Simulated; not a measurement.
# FeSc3C4, a composed functional: a self-consistent calculation at fixed positions

Program: an electronic-structure code (development build), plane waves with its own PAW datasets. The cell is strained, with displaced atoms. It was generated, and needn't be a real material.

## Input

Lengths are in Å, energies in eV and positions fractional. Keys for the starting density, mixing and convergence are left out.

```yaml
crystal:
  lattice:
    - [0.045051, 4.32581, 0.058926]
    - [3.327522, 0.034637, -0.041633]
    - [1.761028, 2.098891, -6.048122]
  atoms:
    - { symbol: Fe, position: [0.996612, 0.480783, 0.011021] }
    - { symbol: Sc, position: [0.497994, 0.979059, 0.000529] }
    - { symbol: Sc, position: [0.814978, 0.813925, 0.377887] }
    - { symbol: Sc, position: [0.189322, 0.194764, 0.625782] }
    - { symbol: C, position: [0.456163, 0.6193, 0.75131] }
    - { symbol: C, position: [0.808274, 0.622238, 0.742651] }
    - { symbol: C, position: [0.530442, 0.374446, 0.251259] }
    - { symbol: C, position: [0.203515, 0.37268, 0.248836] }
kpoints:
  mp_grid: { grid: [5, 6, 3], shift: [0.5, 0.5, 0.5] }
magnetization:
  spin_polarized: false
scf:
  occupations: { method: fermi_dirac, width: 0.1451 }
  lower_state_search: "off"
hamiltonian:
  pseudopotentials: { kind: paw }
  xc: { exchange: r2scan, correlation: pbesol }
basis:
  ecutwfc: 500
```

## Result

- Free energy: -11936.3866 eV per cell, -1492.0483 eV per atom (its zero depends on the PAW datasets)
- Energy extrapolated to zero smearing: -11936.2810 eV per cell
- Valence electrons: 65
- k-points at the start of the run: 45
- Spin: not polarised

Electrons near each atom are the smooth valence density's integral over a sphere (radii in Å: Fe 1.40, Sc 1.40, C 1.06). The spheres may overlap, only waves up to 11 Å⁻¹ are summed, and the values aren't ionic charges.

| Atom | Electrons |
|---|---|
| Fe 1 | 16.34 |
| Sc 2 | 10.01 |
| Sc 3 | 9.89 |
| Sc 4 | 9.92 |
| C 5 | 4.10 |
| C 6 | 4.11 |
| C 7 | 4.24 |
| C 8 | 4.28 |

Long-wave Fourier components of the smooth valence density, as its integral over the cell times exp(-iG·r), in electrons:

| h k l | d, Å | Re | Im |
|---|---|---|---|
| 0 0 1 | 6.054 | 10.5 | -0.87 |
| 1 0 0 | 4.108 | 7.58 | -0.22 |
| 1 0 1 | 4.037 | 6.97 | -0.75 |
| 0 1 1 | 3.228 | -7.08 | -0.13 |
| 0 1 0 | 3.187 | -7.54 | -0.83 |
| 0 0 2 | 3.027 | 8.42 | -1.86 |
| 1 0 -1 | 2.992 | -3.34 | 0.62 |
| 1 0 2 | 2.911 | -3.25 | -0.87 |
| 1 1 1 | 2.664 | -0.82 | -2.05 |
| 1 -1 0 | 2.610 | -0.84 | 1.84 |
| 0 1 2 | 2.599 | -9.15 | 1.66 |
| 0 1 -1 | 2.535 | -8.93 | -1.01 |
| 1 1 2 | 2.441 | -22.5 | -0.35 |
| 1 1 0 | 2.435 | -22.6 | -1.58 |

This state isn't known to be the ground state.
